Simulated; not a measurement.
# F5VHf, a composed functional: a self-consistent calculation at fixed positions

Program: an electronic-structure code (development build), plane waves with its own PAW datasets. The cell is a crystal's, with a point defect. It was generated, and needn't be a real material.

## Input

Lengths are in Å, energies in eV and positions fractional. Keys for the starting density, mixing and convergence are left out.

```yaml
crystal:
  lattice:
    - [-0.023949, 4.317976, 4.150363]
    - [4.033951, -0.133322, 4.259737]
    - [3.845046, 4.238444, 0.055583]
  atoms:
    - { symbol: F, position: [0.242507, 0.251225, 0.755431] }
    - { symbol: F, position: [0.750025, 0.766918, 0.239696] }
    - { symbol: F, position: [0.753381, 0.24358, 0.249035] }
    - { symbol: F, position: [0.229527, 0.760121, 0.757875] }
    - { symbol: F, position: [0.248192, 0.746189, 0.243283] }
    - { symbol: V, position: [0.499572, 0.497156, 0.505647] }
    - { symbol: Hf, position: [0.008035, 0.989383, 0.993319] }
kpoints:
  mp_grid: { grid: [4, 4, 4], shift: [0.5, 0.0, 0.0] }
magnetization:
  spin_polarized: false
scf:
  occupations: { method: fermi_dirac, width: 0.0702 }
  lower_state_search: "off"
hamiltonian:
  pseudopotentials: { kind: paw }
  xc: { exchange: b88, correlation: lyp }
total_charge: 1
basis:
  ecutwfc: 420
```

## Result

- Free energy: -22728.6512 eV per cell, -3246.9502 eV per atom (its zero depends on the PAW datasets)
- Energy extrapolated to zero smearing: -22728.5051 eV per cell
- Valence electrons: 73
- k-points at the start of the run: 32
- Spin: not polarised

Electrons near each atom are the smooth valence density's integral over a sphere (radii in Å: F 0.96, V 1.40, Hf 1.40). The spheres may overlap, only waves up to 11 Å⁻¹ are summed, and the values aren't ionic charges.

| Atom | Electrons |
|---|---|
| F 1 | 6.69 |
| F 2 | 6.71 |
| F 3 | 6.73 |
| F 4 | 6.82 |
| F 5 | 6.65 |
| V 6 | 11.76 |
| Hf 7 | 24.26 |

Long-wave Fourier components of the smooth valence density, as its integral over the cell times exp(-iG·r), in electrons:

| h k l | d, Å | Re | Im |
|---|---|---|---|
| 0 1 0 | 4.959 | 12.1 | 7.74 |
| 1 0 0 | 4.783 | 12.2 | -7.54 |
| 1 1 1 | 4.754 | 11.8 | -5.19 |
| 0 0 1 | 4.658 | 12.1 | -5.30 |
| 1 0 1 | 4.340 | 49.3 | 0.01 |
| 1 1 0 | 4.174 | 36.1 | 1.69 |
| 0 1 1 | 3.945 | 35.3 | 2.27 |
| 0 1 -1 | 3.025 | 20.2 | 1.94 |
| 1 -1 0 | 2.997 | 20.0 | -1.96 |
| 2 1 1 | 2.992 | 20.0 | 0.27 |
| 1 2 1 | 2.927 | 8.73 | 3.41 |
| 1 1 2 | 2.848 | 19.3 | 0.60 |
| 1 0 -1 | 2.812 | 8.60 | -2.27 |
| 1 -1 1 | 2.642 | 10.0 | 4.46 |

This state isn't known to be the ground state.
